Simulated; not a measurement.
# Pt2Li2SiGe, PBE with spin-orbit coupling: a self-consistent calculation at fixed positions

Program: an electronic-structure code (development build), plane waves with its own PAW datasets. The cell is a crystal's, with a point defect. It was generated, and needn't be a real material.

## Input

Lengths are in Å, energies in eV and positions fractional. Keys for the starting density, mixing and convergence are left out.

```yaml
crystal:
  lattice:
    - [-3.072432, 0.061851, 3.004546]
    - [3.051587, -0.017808, 2.983702]
    - [-0.079659, 5.891491, 0.044044]
  atoms:
    - { symbol: Pt, position: [0.004299, 0.973781, 0.012663] }
    - { symbol: Pt, position: [0.484858, 0.461736, 0.486181] }
    - { symbol: Li, position: [0.979039, 0.000317, 0.468937] }
    - { symbol: Li, position: [0.495349, 0.505894, 0.984569] }
    - { symbol: Si, position: [0.997346, 0.487721, 0.255868] }
    - { symbol: Ge, position: [0.538334, 0.985311, 0.734749] }
kpoints:
  mp_grid: { grid: [4, 4, 3], shift: [0.0, 0.0, 0.5] }
magnetization:
  noncollinear: true
  spin_orbit: true
scf:
  occupations: { method: fermi_dirac }
hamiltonian:
  pseudopotentials: { kind: paw_fr }
  xc: pbe
basis:
  ecutwfc: 420
```

## Result

- Free energy: -30457.7722 eV per cell, -5076.2954 eV per atom (its zero depends on the PAW datasets)
- Energy extrapolated to zero smearing: -30457.7139 eV per cell
- Valence electrons: 60
- k-points at the start of the run: 26
- Spin: spinor wavefunctions, with every site's spin moment under 0.01 μB

Electrons near each atom are the smooth valence density's integral over a sphere (radii in Å: Pt 1.40, Li 1.40, Si 1.40, Ge 1.40). The spheres may overlap, only waves up to 11 Å⁻¹ are summed, and the values aren't ionic charges.

| Atom | Electrons |
|---|---|
| Pt 1 | 16.86 |
| Pt 2 | 16.94 |
| Li 3 | 2.97 |
| Li 4 | 2.83 |
| Si 5 | 3.37 |
| Ge 6 | 12.95 |

Long-wave Fourier components of the smooth valence density, as its integral over the cell times exp(-iG·r), in electrons:

| h k l | d, Å | Re | Im |
|---|---|---|---|
| 0 0 1 | 5.889 | -1.26 | 6.66 |
| 1 0 0 | 4.295 | -8.88 | 1.29 |
| 0 1 0 | 4.267 | 9.43 | -0.06 |
| 1 0 1 | 3.519 | 18.9 | -11.8 |
| 0 1 -1 | 3.468 | 20.1 | -6.23 |
| 0 1 1 | 3.442 | 17.7 | 16.0 |
| 1 0 -1 | 3.423 | 23.5 | 12.1 |
| 1 -1 0 | 3.061 | 15.1 | -0.05 |
| 1 1 0 | 2.994 | 14.0 | 6.59 |
| 0 0 2 | 2.945 | 14.0 | -0.54 |
| 1 -1 1 | 2.746 | -2.35 | -10.5 |
| 1 -1 -1 | 2.687 | 3.95 | 8.72 |
| 1 1 1 | 2.685 | 0.40 | -12.1 |
| 1 1 -1 | 2.653 | 2.31 | 7.70 |

This state isn't known to be the ground state.
